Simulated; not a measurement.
# Ca4Ga4, r2SCAN: a self-consistent calculation at fixed positions

Program: an electronic-structure code (development build), plane waves with its own PAW datasets. The cell is a crystal's, with a point defect. It was generated, and needn't be a real material.

## Input

Lengths are in Å, energies in eV and positions fractional. Keys for the starting density, mixing and convergence are left out.

```yaml
crystal:
  lattice:
    - [-3.652448, 0.058329, 3.500025]
    - [3.560378, 0.032792, 3.407955]
    - [-0.025537, 6.928386, 0.091121]
  atoms:
    - { symbol: Ca, position: [0.990437, 0.033279, 0.513523] }
    - { symbol: Ca, position: [0.507661, 0.530164, 0.963265] }
    - { symbol: Ga, position: [0.961482, 0.453719, 0.740324] }
    - { symbol: Ca, position: [0.506272, 0.03535, 0.235789] }
    - { symbol: Ca, position: [0.00874, 0.993061, 0.003079] }
    - { symbol: Ga, position: [0.509917, 0.462297, 0.479504] }
    - { symbol: Ga, position: [0.012927, 0.532773, 0.226201] }
    - { symbol: Ga, position: [0.494522, 0.950768, 0.74665] }
kpoints:
  mp_grid: { grid: [4, 4, 3], shift: [0.5, 0.0, 0.0] }
magnetization:
  spin_polarized: false
scf:
  occupations: { method: fermi_dirac }
  lower_state_search: "off"
hamiltonian:
  pseudopotentials: { kind: paw }
  xc: r2scan
basis:
  ecutwfc: 500
```

## Result

- Free energy: -22447.8145 eV per cell, -2805.9768 eV per atom (its zero depends on the PAW datasets)
- Energy extrapolated to zero smearing: -22447.7588 eV per cell
- Valence electrons: 92
- k-points at the start of the run: 24
- Spin: not polarised

Electrons near each atom are the smooth valence density's integral over a sphere (radii in Å: Ca 1.40, Ga 1.40). The spheres may overlap, only waves up to 11 Å⁻¹ are summed, and the values aren't ionic charges.

| Atom | Electrons |
|---|---|
| Ca 1 | 8.62 |
| Ca 2 | 8.67 |
| Ga 3 | 11.99 |
| Ca 4 | 8.61 |
| Ca 5 | 8.67 |
| Ga 6 | 11.89 |
| Ga 7 | 12.01 |
| Ga 8 | 12.06 |

Long-wave Fourier components of the smooth valence density, as its integral over the cell times exp(-iG·r), in electrons:

| h k l | d, Å | Re | Im |
|---|---|---|---|
| 0 0 1 | 6.926 | -1.82 | 4.53 |
| 1 0 0 | 5.053 | -0.17 | 2.80 |
| 0 1 0 | 4.924 | -6.72 | -1.62 |
| 1 0 1 | 4.129 | 1.47 | -5.02 |
| 0 1 1 | 4.040 | 3.03 | 9.54 |
| 1 0 -1 | 4.037 | 7.04 | 2.28 |
| 0 1 -1 | 3.987 | 3.19 | 2.07 |
| 1 -1 0 | 3.605 | -7.35 | -0.14 |
| 0 0 2 | 3.463 | -7.69 | -1.51 |
| 1 1 0 | 3.452 | -4.95 | -4.70 |
| 1 -1 1 | 3.207 | -10.3 | -1.86 |
| 1 -1 -1 | 3.189 | 1.74 | 4.02 |
| 1 1 1 | 3.123 | 7.91 | -3.29 |
| 1 1 -1 | 3.058 | -17.1 | 0.69 |

This state isn't known to be the ground state.
